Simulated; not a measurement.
# F6CuSnN, a composed functional: a self-consistent calculation at fixed positions

Program: an electronic-structure code (development build), plane waves with its own PAW datasets. The cell is a crystal's, with a point defect. It was generated, and needn't be a real material.

## Input

Lengths are in Å, energies in eV and positions fractional. Keys for the starting density, mixing and convergence are left out.

```yaml
crystal:
  lattice:
    - [2.7135, 4.619408, -0.056144]
    - [-2.564541, 4.533407, 0.018887]
    - [-2.681571, 1.463149, 5.008144]
  atoms:
    - { symbol: F, position: [0.434098, 0.542366, 0.264432] }
    - { symbol: F, position: [0.965656, 0.246155, 0.210663] }
    - { symbol: F, position: [0.799671, 0.757594, 0.2464] }
    - { symbol: F, position: [0.579768, 0.465831, 0.745608] }
    - { symbol: F, position: [0.019415, 0.803659, 0.735917] }
    - { symbol: F, position: [0.178346, 0.224568, 0.740752] }
    - { symbol: Cu, position: [0.472614, 0.00097, 0.476045] }
    - { symbol: Sn, position: [0.994196, 0.982542, 0.01665] }
    - { symbol: "N", position: [0.67604, 0.655266, 0.024088] }
kpoints:
  mp_grid: { grid: [4, 5, 4], shift: [0.0, 0.0, 0.0] }
magnetization:
  spin_polarized: false
scf:
  occupations: { method: fermi_dirac, width: 0.1406 }
  lower_state_search: "off"
hamiltonian:
  pseudopotentials: { kind: paw }
  xc: { exchange: { pbe: 0.5, rpw86: 0.5 }, correlation: pbe }
basis:
  ecutwfc: 420
```

## Result

- Free energy: -17935.5138 eV per cell, -1992.8349 eV per atom (its zero depends on the PAW datasets)
- Energy extrapolated to zero smearing: -17935.3464 eV per cell
- Valence electrons: 80
- k-points at the start of the run: 42
- Spin: not polarised

Electrons near each atom are the smooth valence density's integral over a sphere (radii in Å: F 0.96, Cu 1.40, Sn 1.40, N 1.02). The spheres may overlap, only waves up to 11 Å⁻¹ are summed, and the values aren't ionic charges.

| Atom | Electrons |
|---|---|
| F 1 | 6.63 |
| F 2 | 6.66 |
| F 3 | 6.64 |
| F 4 | 6.64 |
| F 5 | 6.61 |
| F 6 | 6.61 |
| Cu 7 | 17.78 |
| Sn 8 | 12.22 |
| N 9 | 4.27 |

Long-wave Fourier components of the smooth valence density, as its integral over the cell times exp(-iG·r), in electrons:

| h k l | d, Å | Re | Im |
|---|---|---|---|
| 0 0 1 | 4.975 | -1.92 | -3.63 |
| 1 0 0 | 4.392 | -2.08 | 2.34 |
| 1 1 0 | 4.383 | -2.54 | -7.20 |
| 0 1 1 | 4.338 | -3.80 | 2.16 |
| 1 0 -1 | 3.987 | 16.9 | 4.25 |
| 1 1 1 | 3.888 | 19.0 | 2.52 |
| 0 1 0 | 3.824 | 14.8 | 4.13 |
| 0 1 2 | 2.903 | 25.5 | 4.45 |
| 1 1 -1 | 2.902 | 22.9 | -3.64 |
| 1 0 1 | 2.868 | 28.2 | 8.88 |
| 2 1 0 | 2.678 | 12.4 | 4.98 |
| 1 -1 -1 | 2.637 | 9.31 | 0.10 |
| 1 2 1 | 2.604 | 9.90 | 3.62 |
| 1 0 -2 | 2.542 | -12.8 | 8.37 |

This state isn't known to be the ground state.
